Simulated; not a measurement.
# Fe6Ga6Sc, LDA: a self-consistent calculation at fixed positions

Program: an electronic-structure code (development build), plane waves with its own PAW datasets. The cell is a slab in vacuum. It was generated, and needn't be a real material.

## Input

Lengths are in Å, energies in eV and positions fractional. Keys for the starting density, mixing and convergence are left out.

```yaml
crystal:
  lattice:
    - [6.429061, 0.0, 0.0]
    - [-3.193421, 9.048822, 0.0]
    - [0.0, 0.0, 14.539173]
  atoms:
    - { symbol: Fe, position: [0.87146, 0.437273, 0.166281] }
    - { symbol: Fe, position: [0.281326, 0.11874, 0.066146] }
    - { symbol: Ga, position: [0.892357, 0.001763, 0.075698] }
    - { symbol: Ga, position: [0.261237, 0.540304, 0.147609] }
    - { symbol: Ga, position: [0.446066, 0.984057, 0.173529] }
    - { symbol: Ga, position: [0.699897, 0.567108, 0.050678] }
    - { symbol: Sc, position: [0.073298, 0.775412, 0.114236] }
    - { symbol: Ga, position: [0.45762, 0.306487, 0.17266] }
    - { symbol: Ga, position: [0.692793, 0.242235, 0.053081] }
    - { symbol: Fe, position: [0.502215, 0.965087, 0.015517] }
    - { symbol: Fe, position: [0.580227, 0.775571, 0.114779] }
    - { symbol: Fe, position: [0.07247, 0.267122, 0.112924] }
    - { symbol: Fe, position: [0.997445, 0.464162, 0.015061] }
kpoints:
  mp_grid: { grid: [3, 2, 1], shift: [0.0, 0.0, 0.0] }
magnetization:
  spin_polarized: false
scf:
  occupations: { method: methfessel_paxton, width: 0.0106 }
  lower_state_search: "off"
hamiltonian:
  pseudopotentials: { kind: paw }
  xc: lda
basis:
  ecutwfc: 420
```

## Result

- Free energy: -50835.1465 eV per cell, -3910.3959 eV per atom (its zero depends on the PAW datasets)
- Energy extrapolated to zero smearing: -50835.1462 eV per cell
- Valence electrons: 185
- k-points at the start of the run: 4
- Spin: not polarised

Electrons near each atom are the smooth valence density's integral over a sphere (radii in Å: Fe 1.40, Ga 1.40, Sc 1.40). The spheres may overlap, only waves up to 11 Å⁻¹ are summed, and the values aren't ionic charges.

| Atom | Electrons |
|---|---|
| Fe 1 | 15.73 |
| Fe 2 | 15.80 |
| Ga 3 | 12.14 |
| Ga 4 | 12.09 |
| Ga 5 | 12.06 |
| Ga 6 | 11.99 |
| Sc 7 | 9.41 |
| Ga 8 | 12.09 |
| Ga 9 | 12.24 |
| Fe 10 | 15.53 |
| Fe 11 | 15.51 |
| Fe 12 | 15.74 |
| Fe 13 | 15.57 |

Long-wave Fourier components of the smooth valence density, as its integral over the cell times exp(-iG·r), in electrons:

| h k l | d, Å | Re | Im |
|---|---|---|---|
| 0 0 1 | 14.539 | 140 | -97.4 |
| 0 1 0 | 9.049 | -2.67 | -21.2 |
| 0 1 1 | 7.682 | -9.39 | -8.94 |
| 0 1 -1 | 7.682 | 14.1 | -21.2 |
| 0 0 2 | 7.270 | 46.8 | -125 |
| 1 0 0 | 6.063 | -5.93 | 3.91 |
| 1 -1 0 | 6.054 | -27.8 | 1.24 |
| 0 1 2 | 5.667 | -1.38 | -1.08 |
| 0 1 -2 | 5.667 | 24.3 | -6.42 |
| 1 0 1 | 5.596 | -4.93 | 12.6 |
| 1 0 -1 | 5.596 | 2.79 | 1.45 |
| 1 -1 1 | 5.589 | -19.8 | 11.5 |
| 1 -1 -1 | 5.589 | -21.4 | -6.90 |
| 0 0 3 | 4.846 | -21.1 | -82.7 |

This state isn't known to be the ground state.
